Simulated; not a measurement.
# In2Na2S6Li2Rb2, r2SCAN: a self-consistent calculation at fixed positions

Program: an electronic-structure code (development build), plane waves with its own PAW datasets. The cell is a stack of two films. It was generated, and needn't be a real material.

## Input

Lengths are in Å, energies in eV and positions fractional. Keys for the starting density, mixing and convergence are left out.

```yaml
crystal:
  lattice:
    - [4.164008, -0.004271, -0.003457]
    - [0.969677, -7.059469, -0.001888]
    - [-0.009562, 0.001774, 11.53435]
  atoms:
    - { symbol: In, position: [0.239207, 0.831335, 0.157142] }
    - { symbol: In, position: [0.705415, 0.892598, 0.40875] }
    - { symbol: Na, position: [0.53406, 0.264401, 0.027515] }
    - { symbol: Na, position: [0.981398, 0.358575, 0.283612] }
    - { symbol: S, position: [0.630843, 0.068891, 0.226504] }
    - { symbol: S, position: [0.087373, 0.138416, 0.484446] }
    - { symbol: S, position: [0.860175, 0.57435, 0.091113] }
    - { symbol: S, position: [0.326895, 0.658517, 0.344694] }
    - { symbol: Li, position: [0.647956, 0.235378, 0.666444] }
    - { symbol: Li, position: [0.174697, 0.221315, 0.878128] }
    - { symbol: S, position: [0.683825, 0.408937, 0.888229] }
    - { symbol: S, position: [0.183866, 0.05258, 0.668614] }
    - { symbol: Rb, position: [0.693906, 0.880097, 0.883418] }
    - { symbol: Rb, position: [0.184677, 0.57443, 0.664011] }
kpoints:
  mp_grid: { grid: [5, 3, 2], shift: [0.5, 0.0, 0.5] }
magnetization:
  spin_polarized: false
scf:
  occupations: { method: cold, width: 0.0145 }
  lower_state_search: "off"
hamiltonian:
  pseudopotentials: { kind: paw }
  xc: r2scan
basis:
  ecutwfc: 500
```

## Result

- Free energy: -26609.9355 eV per cell, -1900.7097 eV per atom (its zero depends on the PAW datasets)
- Energy extrapolated to zero smearing: -26609.9354 eV per cell
- Valence electrons: 104
- k-points at the start of the run: 15
- Spin: not polarised

Electrons near each atom are the smooth valence density's integral over a sphere (radii in Å: In 1.40, Na 1.40, S 1.32, Li 1.40, Rb 1.40). The spheres may overlap, only waves up to 11 Å⁻¹ are summed, and the values aren't ionic charges.

| Atom | Electrons |
|---|---|
| In 1 | 11.36 |
| In 2 | 11.38 |
| Na 3 | 8.77 |
| Na 4 | 8.29 |
| S 5 | 5.38 |
| S 6 | 5.27 |
| S 7 | 5.23 |
| S 8 | 5.31 |
| Li 9 | 2.67 |
| Li 10 | 2.79 |
| S 11 | 5.41 |
| S 12 | 5.36 |
| Rb 13 | 7.49 |
| Rb 14 | 7.46 |

Long-wave Fourier components of the smooth valence density, as its integral over the cell times exp(-iG·r), in electrons:

| h k l | d, Å | Re | Im |
|---|---|---|---|
| 0 0 1 | 11.534 | 4.18 | -15.3 |
| 0 1 0 | 7.059 | 9.09 | 1.87 |
| 0 1 -1 | 6.021 | -14.6 | 0.26 |
| 0 1 1 | 6.020 | 0.57 | -8.11 |
| 0 0 2 | 5.767 | -4.69 | 1.99 |
| 0 1 -2 | 4.467 | 2.88 | -7.42 |
| 0 1 2 | 4.465 | 4.00 | -0.06 |
| 1 0 0 | 4.125 | -0.50 | 2.58 |
| 1 0 -1 | 3.886 | -10.7 | 6.33 |
| 1 0 1 | 3.882 | -8.62 | 2.06 |
| 0 0 3 | 3.845 | 5.55 | -1.48 |
| 1 1 0 | 3.795 | -2.30 | 3.10 |
| 1 1 -1 | 3.607 | 9.27 | 1.71 |
| 1 1 1 | 3.603 | -0.02 | 2.00 |

This state isn't known to be the ground state.
